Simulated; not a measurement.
# LiF, a composed functional: a self-consistent calculation at fixed positions

Program: an electronic-structure code (development build), plane waves with its own PAW datasets. The cell matches entry 1010990 of the Crystallography Open Database, at 1.005 times its volume per atom.

## Input

Lengths are in Å, energies in eV and positions fractional. Keys for the starting density, mixing and convergence are left out.

```yaml
crystal:
  lattice:
    - [0.0, 2.01731745, 2.01731745]
    - [2.01731745, 0.0, 2.01731745]
    - [2.01731745, 2.01731745, 0.0]
  atoms:
    - { symbol: Li, position: [0.0, 0.0, 0.0] }
    - { symbol: F, position: [0.5, 0.5, 0.5] }
kpoints:
  mp_grid: { grid: [8, 8, 8], shift: [0.0, 0.0, 0.0] }
magnetization:
  spin_polarized: false
scf:
  occupations: { method: tetrahedron }
  lower_state_search: "off"
hamiltonian:
  pseudopotentials: { kind: paw }
  xc: { exchange: rpbe, correlation: pbe }
basis:
  ecutwfc: 420
```

## Result

- Free energy: -1018.8835 eV per cell, -509.4417 eV per atom (its zero depends on the PAW datasets)
- Valence electrons: 10
- k-points at the start of the run: 29
- Spin: not polarised

Electrons near each atom are the smooth valence density's integral over a sphere (radii in Å: Li 1.40, F 0.96). The spheres may overlap, only waves up to 11 Å⁻¹ are summed, and the values aren't ionic charges.

| Atom | Electrons |
|---|---|
| Li 1 | 3.58 |
| F 2 | 6.77 |

Long-wave Fourier components of the smooth valence density, as its integral over the cell times exp(-iG·r), in electrons:

| h k l | d, Å | Re | Im |
|---|---|---|---|
| 0 0 1 | 2.329 | -3.03 | 0.00 |
| 0 1 0 | 2.329 | -3.03 | 0.00 |
| 1 0 0 | 2.329 | -3.03 | 0.00 |
| 1 1 1 | 2.329 | -3.03 | 0.00 |
| 0 1 1 | 2.017 | 5.57 | 0.00 |
| 1 0 1 | 2.017 | 5.57 | 0.00 |
| 1 1 0 | 2.017 | 5.57 | 0.00 |
| 0 1 -1 | 1.427 | 3.58 | 0.00 |
| 1 0 -1 | 1.427 | 3.58 | 0.00 |
| 1 1 2 | 1.427 | 3.58 | 0.00 |
| 1 2 1 | 1.427 | 3.58 | 0.00 |
| 1 -1 0 | 1.427 | 3.58 | 0.00 |
| 2 1 1 | 1.427 | 3.58 | 0.00 |
| 0 1 2 | 1.216 | -0.72 | 0.00 |

This state isn't known to be the ground state.
